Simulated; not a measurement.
# Si4Nb4Ir4, PBEsol: a self-consistent calculation at fixed positions

Program: an electronic-structure code (development build), plane waves with its own PAW datasets. The cell is a known structure type with other elements put in, at an estimated volume. It was generated, and needn't be a real material.

## Input

Lengths are in Å, energies in eV and positions fractional. Keys for the starting density, mixing and convergence are left out.

```yaml
crystal:
  lattice:
    - [6.28668638, 0.0, 0.0]
    - [0.0, 3.73086955, 0.0]
    - [0.0, 0.0, 7.16026656]
  atoms:
    - { symbol: Si, position: [0.7327, 0.25, 0.3772] }
    - { symbol: Si, position: [0.7673, 0.75, 0.8772] }
    - { symbol: Si, position: [0.2327, 0.25, 0.1228] }
    - { symbol: Si, position: [0.2673, 0.75, 0.6228] }
    - { symbol: Nb, position: [0.97618, 0.25, 0.6721] }
    - { symbol: Nb, position: [0.52382, 0.75, 0.1721] }
    - { symbol: Nb, position: [0.47618, 0.25, 0.8279] }
    - { symbol: Nb, position: [0.02382, 0.75, 0.3279] }
    - { symbol: Ir, position: [0.35459, 0.25, 0.43558] }
    - { symbol: Ir, position: [0.14541, 0.75, 0.93558] }
    - { symbol: Ir, position: [0.85459, 0.25, 0.06442] }
    - { symbol: Ir, position: [0.64541, 0.75, 0.56442] }
kpoints:
  mp_grid: { grid: [3, 5, 3], shift: [0.0, 0.5, 0.0] }
magnetization:
  spin_polarized: false
scf:
  occupations: { method: fermi_dirac, width: 0.0172 }
  lower_state_search: "off"
hamiltonian:
  pseudopotentials: { kind: paw }
  xc: pbesol
basis:
  ecutwfc: 420
```

## Result

- Free energy: -67674.4548 eV per cell, -5639.5379 eV per atom (its zero depends on the PAW datasets)
- Energy extrapolated to zero smearing: -67674.4522 eV per cell
- Valence electrons: 136
- k-points at the start of the run: 12
- Spin: not polarised

Electrons near each atom are the smooth valence density's integral over a sphere (radii in Å: Si 1.40, Nb 1.40, Ir 1.40). The spheres may overlap, only waves up to 11 Å⁻¹ are summed, and the values aren't ionic charges.

| Atom | Electrons |
|---|---|
| Si 1 | 4.47 |
| Si 2 | 4.47 |
| Si 3 | 4.47 |
| Si 4 | 4.47 |
| Nb 5 | 11.51 |
| Nb 6 | 11.51 |
| Nb 7 | 11.51 |
| Nb 8 | 11.51 |
| Ir 9 | 16.54 |
| Ir 10 | 16.54 |
| Ir 11 | 16.54 |
| Ir 12 | 16.54 |

Long-wave Fourier components of the smooth valence density, as its integral over the cell times exp(-iG·r), in electrons:

| h k l | d, Å | Re | Im |
|---|---|---|---|
| 1 0 1 | 4.724 | 12.9 | 0.00 |
| 1 0 -1 | 4.724 | 12.9 | 0.00 |
| 0 0 2 | 3.580 | 14.2 | 0.00 |
| 0 1 1 | 3.309 | 5.37 | 0.00 |
| 0 1 -1 | 3.309 | -5.37 | 0.00 |
| 2 0 0 | 3.143 | 11.7 | 0.00 |
| 1 0 2 | 3.111 | 22.3 | 0.00 |
| 1 0 -2 | 3.111 | -22.3 | 0.00 |
| 1 1 1 | 2.928 | 23.5 | 0.00 |
| 1 1 -1 | 2.928 | 23.5 | 0.00 |
| 1 -1 1 | 2.928 | -23.5 | 0.00 |
| 1 -1 -1 | 2.928 | -23.5 | 0.00 |
| 2 0 1 | 2.878 | 7.28 | 0.00 |
| 2 0 -1 | 2.878 | -7.28 | 0.00 |

This state isn't known to be the ground state.
